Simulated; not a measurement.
# Ge2P2O10, PBE: a self-consistent calculation at fixed positions

Program: an electronic-structure code (development build), plane waves with its own PAW datasets. The cell is a known structure type with other elements put in, then strained and with its atoms displaced. It was generated, and needn't be a real material.

## Input

Lengths are in Å, energies in eV and positions fractional. Keys for the starting density, mixing and convergence are left out.

```yaml
crystal:
  lattice:
    - [3.253333, 3.85846, 0.011257]
    - [3.270465, -3.872943, 0.002286]
    - [2.943973, -0.013642, -6.113921]
  atoms:
    - { symbol: Ge, position: [0.043748, 0.998656, 0.002953] }
    - { symbol: Ge, position: [0.987134, 0.000104, 0.507644] }
    - { symbol: P, position: [0.340146, 0.632089, 0.73697] }
    - { symbol: P, position: [0.652202, 0.342951, 0.245158] }
    - { symbol: O, position: [0.885352, 0.320937, 0.391938] }
    - { symbol: O, position: [0.673934, 0.143801, 0.125425] }
    - { symbol: O, position: [0.14356, 0.684572, 0.618234] }
    - { symbol: O, position: [0.321537, 0.853521, 0.878712] }
    - { symbol: O, position: [0.628248, 0.731304, 0.598517] }
    - { symbol: O, position: [0.253304, 0.376656, 0.912222] }
    - { symbol: O, position: [0.350344, 0.265605, 0.411929] }
    - { symbol: O, position: [0.727755, 0.661341, 0.100666] }
    - { symbol: O, position: [0.89616, 0.085817, 0.747801] }
    - { symbol: O, position: [0.092087, 0.924033, 0.239858] }
kpoints:
  mp_grid: { grid: [4, 4, 3], shift: [0.0, 0.0, 0.5] }
magnetization:
  spin_polarized: false
scf:
  occupations: { method: fermi_dirac }
  lower_state_search: "off"
hamiltonian:
  pseudopotentials: { kind: paw }
  xc: pbe
basis:
  ecutwfc: 420
```

## Result

- Free energy: -15769.4946 eV per cell, -1126.3925 eV per atom (its zero depends on the PAW datasets)
- Energy extrapolated to zero smearing: -15769.3183 eV per cell
- Valence electrons: 98
- k-points at the start of the run: 26
- Spin: not polarised

Electrons near each atom are the smooth valence density's integral over a sphere (radii in Å: Ge 1.40, P 1.39, O 0.95). The spheres may overlap, only waves up to 11 Å⁻¹ are summed, and the values aren't ionic charges.

| Atom | Electrons |
|---|---|
| Ge 1 | 14.74 |
| Ge 2 | 14.61 |
| P 3 | 11.28 |
| P 4 | 9.30 |
| O 5 | 5.72 |
| O 6 | 5.91 |
| O 7 | 6.00 |
| O 8 | 5.80 |
| O 9 | 6.08 |
| O 10 | 6.11 |
| O 11 | 5.90 |
| O 12 | 5.85 |
| O 13 | 5.61 |
| O 14 | 5.81 |

Long-wave Fourier components of the smooth valence density, as its integral over the cell times exp(-iG·r), in electrons:

| h k l | d, Å | Re | Im |
|---|---|---|---|
| 0 0 1 | 6.120 | -0.41 | 0.43 |
| 0 1 0 | 4.689 | 22.8 | 0.53 |
| 1 0 0 | 4.675 | 22.6 | -3.22 |
| 0 1 1 | 4.560 | -8.83 | 0.18 |
| 1 0 1 | 4.538 | 7.41 | -3.49 |
| 1 -1 0 | 3.866 | 20.7 | 0.90 |
| 1 -1 -1 | 3.272 | 14.1 | -2.61 |
| 1 -1 1 | 3.265 | -14.6 | -4.84 |
| 1 1 1 | 3.257 | -0.93 | -0.61 |
| 0 1 -1 | 3.223 | 13.3 | 1.47 |
| 1 0 -1 | 3.222 | -12.4 | -3.02 |
| 0 1 2 | 3.099 | 26.3 | -3.06 |
| 1 0 2 | 3.090 | 27.5 | -3.11 |
| 0 0 2 | 3.060 | 15.2 | -2.99 |

This state isn't known to be the ground state.
